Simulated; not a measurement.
# Er4Pt8, r2SCAN +U: a self-consistent calculation at fixed positions

Program: an electronic-structure code (development build), plane waves with its own PAW datasets. The cell matches entry 1524291 of the Crystallography Open Database, at 0.967 times its volume per atom.

## Input

Lengths are in Å, energies in eV and positions fractional. Keys for the starting density, mixing and convergence are left out.

```yaml
crystal:
  lattice:
    - [3.74585967, 3.74585967, 7.49171934]
    - [-3.74585967, 3.74585967, 0.0]
    - [3.74585967, 3.74585967, 0.0]
  atoms:
    - { symbol: Er, position: [0.0, 0.0, 0.0] }
    - { symbol: Er, position: [0.5, 0.5, 0.0] }
    - { symbol: Er, position: [0.25, 0.0, 0.25] }
    - { symbol: Er, position: [0.75, 0.5, 0.25] }
    - { symbol: Pt, position: [0.125, 0.5, 0.625] }
    - { symbol: Pt, position: [0.625, 0.0, 0.625] }
    - { symbol: Pt, position: [0.375, 0.75, 0.625] }
    - { symbol: Pt, position: [0.875, 0.25, 0.625] }
    - { symbol: Pt, position: [0.125, 0.5, 0.125] }
    - { symbol: Pt, position: [0.625, 0.0, 0.125] }
    - { symbol: Pt, position: [0.375, 0.25, 0.625] }
    - { symbol: Pt, position: [0.875, 0.75, 0.625] }
kpoints:
  mp_grid: { grid: [3, 4, 4], shift: [0.0, 0.5, 0.0] }
magnetization:
  spin_polarized: true
scf:
  occupations: { method: fermi_dirac }
hamiltonian:
  pseudopotentials: { kind: paw }
  xc: r2scan
  hubbard:
    projectors: all-electron-ortho-atomic
    sites: [{ species: Er, l: f, u_eff: 4.12 }]
basis:
  ecutwfc: 500
```

## Result

- Free energy: -148706.0919 eV per cell, -12392.1743 eV per atom (its zero depends on the PAW datasets)
- Energy extrapolated to zero smearing: -148705.9930 eV per cell
- Valence electrons: 232
- k-points at the start of the run: 24 (the crystal's symmetry wasn't imposed)
- Spin: collinear

Electrons near each atom are the smooth valence density's integral over a sphere (radii in Å: Er 1.40, Pt 1.40). The spheres may overlap, only waves up to 11 Å⁻¹ are summed, and the values aren't ionic charges. The spin moments are the program's own, from other spheres that don't overlap.

| Atom | Electrons | Spin moment, μB |
|---|---|---|
| Er 1 | 19.87 | 3.06 |
| Er 2 | 19.87 | 3.06 |
| Er 3 | 19.87 | 3.06 |
| Er 4 | 19.87 | 3.06 |
| Pt 5 | 17.31 | -0.02 |
| Pt 6 | 17.31 | -0.02 |
| Pt 7 | 17.31 | -0.02 |
| Pt 8 | 17.31 | -0.02 |
| Pt 9 | 17.31 | -0.02 |
| Pt 10 | 17.31 | -0.02 |
| Pt 11 | 17.31 | -0.02 |
| Pt 12 | 17.31 | -0.02 |

Long-wave Fourier components of the smooth valence density, as its integral over the cell times exp(-iG·r), in electrons:

| h k l | d, Å | Re | Im |
|---|---|---|---|
| 0 0 1 | 4.325 | -4.86 | 4.86 |
| 1 1 0 | 4.325 | -4.85 | 4.85 |
| 1 -1 0 | 4.325 | -4.85 | 4.85 |
| 2 0 1 | 4.325 | -4.86 | -4.86 |
| 0 2 0 | 2.649 | 52.2 | 0.00 |
| 1 1 -1 | 2.649 | 52.2 | 0.00 |
| 1 -1 -1 | 2.649 | 52.2 | 0.00 |
| 2 0 2 | 2.649 | 52.1 | 0.00 |
| 3 1 1 | 2.649 | 52.2 | 0.00 |
| 3 -1 1 | 2.649 | 52.2 | 0.00 |
| 0 2 1 | 2.259 | 44.9 | -44.9 |
| 0 2 -1 | 2.259 | 44.9 | 44.9 |
| 1 1 2 | 2.259 | 44.9 | 44.9 |
| 1 -1 2 | 2.259 | 44.9 | 44.9 |

This state isn't known to be the ground state. An open f shell has many self-consistent states, and a run often ends in a higher one.
